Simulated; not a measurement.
# SrFe2As2, PBE with spin-orbit coupling: a self-consistent calculation at fixed positions

Program: an electronic-structure code (development build), plane waves with its own PAW datasets. The cell matches entry 9016374 of the Crystallography Open Database, at 1.038 times its volume per atom.

## Input

Lengths are in Å, energies in eV and positions fractional. Keys for the starting density, mixing and convergence are left out.

```yaml
crystal:
  lattice:
    - [0.0, 3.973771, 0.0]
    - [3.973771, 0.0, 0.0]
    - [1.986886, 1.986886, -6.260135]
  atoms:
    - { symbol: Sr, position: [0.0, 0.0, 0.0] }
    - { symbol: Fe, position: [0.25, 0.75, 0.5] }
    - { symbol: Fe, position: [0.75, 0.25, 0.5] }
    - { symbol: As, position: [0.36, 0.36, 0.28] }
    - { symbol: As, position: [0.64, 0.64, 0.72] }
kpoints:
  mp_grid: { grid: [5, 5, 3], shift: [0.0, 0.0, 0.5] }
magnetization:
  noncollinear: true
  spin_orbit: true
scf:
  occupations: { method: methfessel_paxton, width: 0.0752 }
hamiltonian:
  pseudopotentials: { kind: paw_fr }
  xc: pbe
basis:
  ecutwfc: 420
```

## Result

- Free energy: -22221.0231 eV per cell, -4444.2046 eV per atom (its zero depends on the PAW datasets)
- Energy extrapolated to zero smearing: -22221.0228 eV per cell
- Valence electrons: 72
- k-points at the start of the run: 24
- Spin: spinor wavefunctions, with every site's spin moment under 0.01 μB

Electrons near each atom are the smooth valence density's integral over a sphere (radii in Å: Sr 1.40, Fe 1.40, As 1.40). The spheres may overlap, only waves up to 11 Å⁻¹ are summed, and the values aren't ionic charges.

| Atom | Electrons |
|---|---|
| Sr 1 | 8.04 |
| Fe 2 | 15.77 |
| Fe 3 | 15.77 |
| As 4 | 14.28 |
| As 5 | 14.28 |

Long-wave Fourier components of the smooth valence density, as its integral over the cell times exp(-iG·r), in electrons:

| h k l | d, Å | Re | Im |
|---|---|---|---|
| 0 0 1 | 6.260 | -26.5 | 0.00 |
| 0 1 0 | 3.788 | -8.82 | 0.00 |
| 0 1 1 | 3.788 | -8.82 | 0.00 |
| 1 0 0 | 3.788 | -8.82 | 0.00 |
| 1 0 1 | 3.788 | -8.82 | 0.00 |
| 0 0 2 | 3.130 | 8.91 | 0.00 |
| 0 1 2 | 2.878 | 21.4 | 0.00 |
| 0 1 -1 | 2.878 | 21.4 | 0.00 |
| 1 0 2 | 2.878 | 21.4 | 0.00 |
| 1 0 -1 | 2.878 | 21.4 | 0.00 |
| 1 1 1 | 2.810 | 1.53 | 0.00 |
| 1 -1 0 | 2.810 | 1.53 | 0.00 |
| 1 1 0 | 2.563 | 21.1 | 0.00 |
| 1 1 2 | 2.563 | 21.1 | 0.00 |

A later search on this cell and these settings reached a state 51 meV per atom lower, so the state above isn't the ground state.
